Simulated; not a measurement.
# Ge2ThRu2, r2SCANh: a self-consistent calculation at fixed positions

Program: an electronic-structure code (development build), plane waves with its own PAW datasets. The cell is strained, with displaced atoms. It was generated, and needn't be a real material.

## Input

Lengths are in Å, energies in eV and positions fractional. Keys for the starting density, mixing and convergence are left out.

```yaml
crystal:
  lattice:
    - [0.013343, 4.277109, 0.059413]
    - [4.283989, 0.013343, -0.037573]
    - [2.192469, 2.075962, -5.054808]
  atoms:
    - { symbol: Ge, position: [0.37922, 0.390118, 0.221732] }
    - { symbol: Ge, position: [0.62859, 0.585599, 0.778562] }
    - { symbol: Th, position: [0.036319, 0.007722, 0.976895] }
    - { symbol: Ru, position: [0.714048, 0.235872, 0.501712] }
    - { symbol: Ru, position: [0.271967, 0.705984, 0.49331] }
kpoints:
  mp_grid: { grid: [3, 3, 2], shift: [0, 0, 0] }
magnetization:
  spin_polarized: false
scf:
  occupations: { method: fermi_dirac }
hamiltonian:
  pseudopotentials: { kind: paw }
  xc: r2scanh
basis:
  ecutwfc: 500
```

## Result

The hybrid ran on the mesh above. Its free energy and density were then corrected to a 5×5×4 mesh, by adding the change that an r2SCAN run showed between the two meshes.

- Free energy: -33630.9617 eV per cell, -6726.1923 eV per atom (its zero depends on the PAW datasets)
- Valence electrons: 72
- k-points at the start of the run: 10
- Spin: not polarised

Electrons near each atom are the smooth valence density's integral over a sphere (radii in Å: Ge 1.40, Th 1.40, Ru 1.40). The spheres may overlap, only waves up to 11 Å⁻¹ are summed, and the values aren't ionic charges.

| Atom | Electrons |
|---|---|
| Ge 1 | 13.51 |
| Ge 2 | 13.47 |
| Th 3 | 8.46 |
| Ru 4 | 15.24 |
| Ru 5 | 15.24 |

Long-wave Fourier components of the smooth valence density, as the integral over the cell of the density times exp(-iG·r), in electrons:

| h k l | d, Å | Re | Im |
|---|---|---|---|
| 0 0 1 | 5.064 | -14.8 | 0.71 |
| 1 0 0 | 3.979 | -14.3 | -1.19 |
| 0 1 1 | 3.970 | -6.99 | -0.06 |
| 0 1 0 | 3.921 | -14.3 | -2.09 |
| 1 0 1 | 3.901 | -8.60 | 0.17 |
| 1 1 1 | 3.036 | 4.29 | -4.28 |
| 1 -1 0 | 3.016 | 4.22 | -0.01 |
| 1 0 -1 | 2.686 | 16.6 | -1.19 |
| 0 1 2 | 2.674 | 10.4 | 0.93 |
| 0 1 -1 | 2.629 | 11.3 | 0.24 |
| 1 -1 -1 | 2.628 | 18.7 | -3.36 |
| 1 0 2 | 2.615 | 7.90 | -0.18 |
| 1 1 0 | 2.612 | 21.9 | 3.21 |
| 1 1 2 | 2.596 | 22.0 | 4.46 |

This state isn't known to be the ground state.
